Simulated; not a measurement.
# Si2Co2Dy, r2SCAN: a self-consistent calculation at fixed positions

Program: an electronic-structure code (development build), plane waves with its own PAW datasets. The cell matches entry 1541024 of the Crystallography Open Database, at 0.999 times its volume per atom.

## Input

Lengths are in Å, energies in eV and positions fractional. Keys for the starting density, mixing and convergence are left out.

```yaml
crystal:
  lattice:
    - [0.0, 3.934331, 0.0]
    - [3.934331, 0.0, 0.0]
    - [1.967165, 1.967165, -4.872933]
  atoms:
    - { symbol: Si, position: [0.38, 0.38, 0.24] }
    - { symbol: Si, position: [0.62, 0.62, 0.76] }
    - { symbol: Co, position: [0.75, 0.25, 0.5] }
    - { symbol: Co, position: [0.25, 0.75, 0.5] }
    - { symbol: Dy, position: [0.0, 0.0, 0.0] }
kpoints:
  mp_grid: { grid: [5, 5, 4], shift: [0.0, 0.0, 0.0] }
magnetization:
  spin_polarized: false
scf:
  occupations: { method: fermi_dirac }
  lower_state_search: standard
hamiltonian:
  pseudopotentials: { kind: paw }
  xc: r2scan
basis:
  ecutwfc: 500
```

## Result

- Free energy: -22158.0177 eV per cell, -4431.6035 eV per atom (its zero depends on the PAW datasets)
- Energy extrapolated to zero smearing: -22157.8614 eV per cell
- Valence electrons: 62
- k-points at the start of the run: 51 (the crystal's symmetry wasn't imposed)
- Spin: not polarised

Electrons near each atom are the smooth valence density's integral over a sphere (radii in Å: Si 1.40, Co 1.39, Dy 1.40). The spheres may overlap, only waves up to 11 Å⁻¹ are summed, and the values aren't ionic charges.

| Atom | Electrons |
|---|---|
| Si 1 | 3.79 |
| Si 2 | 3.79 |
| Co 3 | 16.96 |
| Co 4 | 16.96 |
| Dy 5 | 17.90 |

Long-wave Fourier components of the smooth valence density, as its integral over the cell times exp(-iG·r), in electrons:

| h k l | d, Å | Re | Im |
|---|---|---|---|
| 0 0 1 | 4.873 | -13.5 | 0.00 |
| 0 1 0 | 3.648 | 11.8 | 0.00 |
| 1 0 0 | 3.648 | 11.8 | 0.00 |
| 0 1 1 | 3.648 | 11.8 | 0.00 |
| 1 0 1 | 3.648 | 11.8 | 0.00 |
| 1 -1 0 | 2.782 | -10.7 | 0.00 |
| 1 1 1 | 2.782 | -10.7 | 0.00 |
| 0 1 -1 | 2.505 | 11.6 | 0.00 |
| 1 0 -1 | 2.505 | 11.6 | 0.00 |
| 0 1 2 | 2.505 | 11.6 | 0.00 |
| 1 0 2 | 2.505 | 11.6 | 0.00 |
| 0 0 2 | 2.437 | 31.8 | 0.00 |
| 1 1 0 | 2.416 | 32.7 | 0.00 |
| 1 -1 1 | 2.416 | 32.7 | 0.00 |

This state isn't known to be the ground state.
